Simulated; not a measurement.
# Se8Ga2Be3Na, PBE: a self-consistent calculation at fixed positions

Program: an electronic-structure code (development build), plane waves with its own PAW datasets. The cell is a known structure type with other elements put in, then strained and with its atoms displaced. It was generated, and needn't be a real material.

## Input

Lengths are in Å, energies in eV and positions fractional. Keys for the starting density, mixing and convergence are left out.

```yaml
crystal:
  lattice:
    - [7.441129, -0.02735, -0.011512]
    - [-3.74425, 6.63358, -0.010863]
    - [-0.009278, -0.015466, 6.096665]
  atoms:
    - { symbol: Se, position: [0.380944, 0.661902, 0.793441] }
    - { symbol: Se, position: [0.639768, 0.321028, 0.224557] }
    - { symbol: Se, position: [0.641619, 0.804382, 0.218308] }
    - { symbol: Se, position: [0.164078, 0.805205, 0.23893] }
    - { symbol: Se, position: [0.124252, 0.319913, 0.270149] }
    - { symbol: Se, position: [0.896132, 0.655216, 0.757551] }
    - { symbol: Se, position: [0.82501, 0.165995, 0.789748] }
    - { symbol: Se, position: [0.350748, 0.211898, 0.758619] }
    - { symbol: Ga, position: [0.412456, 0.696823, 0.424972] }
    - { symbol: Ga, position: [0.668888, 0.324015, 0.628291] }
    - { symbol: Be, position: [0.526638, 0.976657, 0.042201] }
    - { symbol: Be, position: [0.968306, 0.489441, 0.997333] }
    - { symbol: Be, position: [0.535125, 0.55003, 0.005916] }
    - { symbol: Na, position: [0.968488, 0.958204, 0.477469] }
kpoints:
  mp_grid: { grid: [3, 3, 3], shift: [0.0, 0.5, 0.5] }
magnetization:
  spin_polarized: false
scf:
  occupations: { method: fermi_dirac }
  lower_state_search: "off"
hamiltonian:
  pseudopotentials: { kind: paw }
  xc: pbe
basis:
  ecutwfc: 420
```

## Result

- Free energy: -53084.8320 eV per cell, -3791.7737 eV per atom (its zero depends on the PAW datasets)
- Energy extrapolated to zero smearing: -53084.6649 eV per cell
- Valence electrons: 169
- k-points at the start of the run: 14
- Spin: not polarised

Electrons near each atom are the smooth valence density's integral over a sphere (radii in Å: Se 1.40, Ga 1.40, Be 1.31, Na 1.40). The spheres may overlap, only waves up to 11 Å⁻¹ are summed, and the values aren't ionic charges.

| Atom | Electrons |
|---|---|
| Se 1 | 15.15 |
| Se 2 | 14.95 |
| Se 3 | 15.70 |
| Se 4 | 14.90 |
| Se 5 | 14.77 |
| Se 6 | 15.12 |
| Se 7 | 15.07 |
| Se 8 | 14.96 |
| Ga 9 | 12.71 |
| Ga 10 | 12.48 |
| Be 11 | 1.66 |
| Be 12 | 1.69 |
| Be 13 | 1.84 |
| Na 14 | 8.47 |

Long-wave Fourier components of the smooth valence density, as its integral over the cell times exp(-iG·r), in electrons:

| h k l | d, Å | Re | Im |
|---|---|---|---|
| 0 1 0 | 6.620 | -10.4 | 2.08 |
| 1 -1 0 | 6.507 | -5.67 | 4.03 |
| 1 0 0 | 6.467 | -10.7 | 6.46 |
| 0 0 1 | 6.097 | -9.02 | 1.22 |
| 0 1 -1 | 4.496 | -16.2 | 4.46 |
| 0 1 1 | 4.473 | 13.7 | -6.25 |
| 1 -1 -1 | 4.449 | -17.4 | 2.37 |
| 1 -1 1 | 4.448 | 7.67 | -0.94 |
| 1 0 -1 | 4.447 | 8.21 | 2.79 |
| 1 0 1 | 4.425 | -11.1 | 1.20 |
| 1 -2 0 | 3.808 | 26.4 | 2.76 |
| 1 1 0 | 3.784 | 25.3 | -0.27 |
| 2 -1 0 | 3.720 | 15.1 | -17.7 |
| 0 2 0 | 3.310 | -63.4 | 1.16 |

This state isn't known to be the ground state.
